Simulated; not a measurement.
# Au2ZrIn, RPBE with spin-orbit coupling: a self-consistent calculation at fixed positions

Program: an electronic-structure code (development build), plane waves with its own PAW datasets. The cell is a known structure type with other elements put in, at an estimated volume, with no exact symmetry. It was generated, and needn't be a real material.

## Input

Lengths are in Å, energies in eV and positions fractional. Keys for the starting density, mixing and convergence are left out.

```yaml
crystal:
  lattice:
    - [0.00272904, 3.22323445, 3.22397316]
    - [3.22518419, 0.00121104, 3.22549116]
    - [3.22557929, 3.22514656, 0.00081693]
  atoms:
    - { symbol: Au, position: [0.289616, 0.248855, 0.230261] }
    - { symbol: Au, position: [0.737187, 0.781611, 0.75163] }
    - { symbol: Zr, position: [0.9759, 0.00753, 0.021309] }
    - { symbol: In, position: [0.514566, 0.503036, 0.438925] }
kpoints:
  mp_grid: { grid: [5, 5, 5], shift: [0.0, 0.0, 0.0] }
magnetization:
  noncollinear: true
  spin_orbit: true
scf:
  occupations: { method: cold, width: 0.0429 }
hamiltonian:
  pseudopotentials: { kind: paw_fr }
  xc: rpbe
basis:
  ecutwfc: 420
```

## Result

- Free energy: -36201.2835 eV per cell, -9050.3209 eV per atom (its zero depends on the PAW datasets)
- Energy extrapolated to zero smearing: -36201.2834 eV per cell
- Valence electrons: 63
- k-points at the start of the run: 63
- Spin: spinor wavefunctions, with every site's spin moment under 0.01 μB

Electrons near each atom are the smooth valence density's integral over a sphere (radii in Å: Au 1.40, Zr 1.40, In 1.40). The spheres may overlap, only waves up to 11 Å⁻¹ are summed, and the values aren't ionic charges.

| Atom | Electrons |
|---|---|
| Au 1 | 18.23 |
| Au 2 | 18.22 |
| Zr 3 | 10.32 |
| In 4 | 11.87 |

Long-wave Fourier components of the smooth valence density, as its integral over the cell times exp(-iG·r), in electrons:

| h k l | d, Å | Re | Im |
|---|---|---|---|
| 1 1 1 | 3.725 | -1.35 | -2.62 |
| 0 0 1 | 3.723 | 0.88 | -4.25 |
| 0 1 0 | 3.723 | 1.26 | -0.44 |
| 1 0 0 | 3.720 | -6.07 | 2.34 |
| 1 1 0 | 3.224 | -10.1 | 4.27 |
| 0 1 1 | 3.224 | -10.7 | 2.64 |
| 1 0 1 | 3.224 | -10.6 | 3.12 |
| 1 1 2 | 2.281 | 25.5 | 1.65 |
| 1 2 1 | 2.281 | 26.1 | -2.61 |
| 0 1 -1 | 2.280 | 26.1 | -4.47 |
| 2 1 1 | 2.279 | 26.1 | -2.01 |
| 1 0 -1 | 2.279 | 25.3 | -3.82 |
| 1 -1 0 | 2.279 | 26.1 | 0.56 |
| 1 2 2 | 1.945 | 1.60 | -3.72 |

This state isn't known to be the ground state.
